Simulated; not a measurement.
# Mo4S8Ga, PBE: a self-consistent calculation at fixed positions

Program: an electronic-structure code (development build), plane waves with its own PAW datasets. The cell is strained, with displaced atoms. It was generated, and needn't be a real material.

## Input

Lengths are in Å, energies in eV and positions fractional. Keys for the starting density, mixing and convergence are left out.

```yaml
crystal:
  lattice:
    - [0.018066, 4.922977, 4.879126]
    - [4.952084, -0.019496, 4.916688]
    - [4.988871, 4.997327, -0.056284]
  atoms:
    - { symbol: Mo, position: [0.412176, 0.444855, 0.36079] }
    - { symbol: Mo, position: [0.778443, 0.425327, 0.38112] }
    - { symbol: Mo, position: [0.410546, 0.378945, 0.782641] }
    - { symbol: Mo, position: [0.374001, 0.824702, 0.377203] }
    - { symbol: S, position: [0.596381, 0.640733, 0.629139] }
    - { symbol: S, position: [0.093021, 0.670019, 0.621448] }
    - { symbol: S, position: [0.603231, 0.697728, 0.089107] }
    - { symbol: S, position: [0.618766, 0.101597, 0.650535] }
    - { symbol: S, position: [0.139501, 0.118164, 0.150254] }
    - { symbol: S, position: [0.643998, 0.092872, 0.148588] }
    - { symbol: S, position: [0.159561, 0.120406, 0.586086] }
    - { symbol: S, position: [0.165308, 0.60271, 0.102342] }
    - { symbol: Ga, position: [0.025546, 0.015732, 0.915654] }
kpoints:
  mp_grid: { grid: [3, 3, 3], shift: [0.0, 0.5, 0.5] }
magnetization:
  spin_polarized: false
scf:
  occupations: { method: fermi_dirac }
  lower_state_search: "off"
hamiltonian:
  pseudopotentials: { kind: paw }
  xc: pbe
basis:
  ecutwfc: 420
```

## Result

- Free energy: -30828.8987 eV per cell, -2371.4537 eV per atom (its zero depends on the PAW datasets)
- Energy extrapolated to zero smearing: -30828.8179 eV per cell
- Valence electrons: 117
- k-points at the start of the run: 14
- Spin: not polarised

Electrons near each atom are the smooth valence density's integral over a sphere (radii in Å: Mo 1.40, S 1.32, Ga 1.40). The spheres may overlap, only waves up to 11 Å⁻¹ are summed, and the values aren't ionic charges.

| Atom | Electrons |
|---|---|
| Mo 1 | 12.90 |
| Mo 2 | 12.82 |
| Mo 3 | 13.06 |
| Mo 4 | 13.39 |
| S 5 | 5.60 |
| S 6 | 5.57 |
| S 7 | 5.83 |
| S 8 | 5.66 |
| S 9 | 5.40 |
| S 10 | 5.30 |
| S 11 | 5.69 |
| S 12 | 5.31 |
| Ga 13 | 12.61 |

Long-wave Fourier components of the smooth valence density, as the integral over the cell of the density times exp(-iG·r), in electrons:

| h k l | d, Å | Re | Im |
|---|---|---|---|
| 0 0 1 | 5.783 | -12.3 | -7.86 |
| 0 1 0 | 5.726 | -9.03 | -4.61 |
| 1 1 1 | 5.696 | -18.7 | 9.40 |
| 1 0 0 | 5.668 | -16.7 | -12.7 |
| 1 0 1 | 4.969 | 18.9 | 5.95 |
| 0 1 1 | 4.961 | 23.5 | 5.07 |
| 1 1 0 | 4.925 | 24.5 | -4.32 |
| 0 1 -1 | 3.532 | 8.82 | -8.14 |
| 1 1 2 | 3.530 | 11.0 | 7.75 |
| 1 0 -1 | 3.502 | 11.6 | -6.48 |
| 1 -1 0 | 3.492 | 13.3 | -2.32 |
| 1 2 1 | 3.489 | 14.6 | 3.67 |
| 2 1 1 | 3.465 | 15.3 | 4.00 |
| 1 0 2 | 3.019 | 16.2 | -1.72 |

This state isn't known to be the ground state.
